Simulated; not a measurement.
# Rh4Lu2, a composed functional: a self-consistent calculation at fixed positions

Program: an electronic-structure code (development build), plane waves with its own PAW datasets. The cell is a known structure type with other elements put in, at an estimated volume. It was generated, and needn't be a real material.

## Input

Lengths are in Å, energies in eV and positions fractional. Keys for the starting density, mixing and convergence are left out.

```yaml
crystal:
  lattice:
    - [0.0, 3.648611, 3.648611]
    - [3.648611, 0.0, 3.648611]
    - [3.648611, 3.648611, 0.0]
  atoms:
    - { symbol: Rh, position: [0.625, 0.625, 0.625] }
    - { symbol: Rh, position: [0.125, 0.625, 0.625] }
    - { symbol: Rh, position: [0.625, 0.625, 0.125] }
    - { symbol: Rh, position: [0.625, 0.125, 0.625] }
    - { symbol: Lu, position: [0.0, 0.0, 0.0] }
    - { symbol: Lu, position: [0.25, 0.25, 0.25] }
kpoints:
  mp_grid: { grid: [4, 4, 4], shift: [0.0, 0.0, 0.0] }
magnetization:
  spin_polarized: false
scf:
  occupations: { method: fermi_dirac }
  lower_state_search: "off"
hamiltonian:
  pseudopotentials: { kind: paw }
  xc: { exchange: { pbe: 0.66, rpbe: 0.34 }, correlation: pbe }
basis:
  ecutwfc: 420
```

## Result

- Free energy: -55098.8912 eV per cell, -9183.1485 eV per atom (its zero depends on the PAW datasets)
- Energy extrapolated to zero smearing: -55098.8188 eV per cell
- Valence electrons: 118
- k-points at the start of the run: 8
- Spin: not polarised

Electrons near each atom are the smooth valence density's integral over a sphere (radii in Å: Rh 1.40, Lu 1.40). The spheres may overlap, only waves up to 11 Å⁻¹ are summed, and the values aren't ionic charges.

| Atom | Electrons |
|---|---|
| Rh 1 | 16.60 |
| Rh 2 | 16.60 |
| Rh 3 | 16.60 |
| Rh 4 | 16.60 |
| Lu 5 | 23.05 |
| Lu 6 | 23.05 |

Long-wave Fourier components of the smooth valence density, as the integral over the cell of the density times exp(-iG·r), in electrons:

| h k l | d, Å | Re | Im |
|---|---|---|---|
| 0 1 0 | 4.213 | 1.36 | -1.36 |
| 1 0 0 | 4.213 | 1.36 | -1.36 |
| 1 1 1 | 4.213 | 1.36 | 1.36 |
| 0 0 1 | 4.213 | 1.36 | -1.36 |
| 1 1 2 | 2.580 | 31.1 | 0.00 |
| 1 -1 0 | 2.580 | 31.1 | 0.00 |
| 0 1 -1 | 2.580 | 31.1 | 0.00 |
| 1 0 -1 | 2.580 | 31.1 | 0.00 |
| 1 2 1 | 2.580 | 31.1 | 0.00 |
| 2 1 1 | 2.580 | 31.1 | 0.00 |
| 0 2 1 | 2.200 | 24.6 | 24.6 |
| 1 2 2 | 2.200 | 24.6 | -24.6 |
| 2 0 1 | 2.200 | 24.6 | 24.6 |
| 2 1 2 | 2.200 | 24.6 | -24.6 |

This state isn't known to be the ground state.
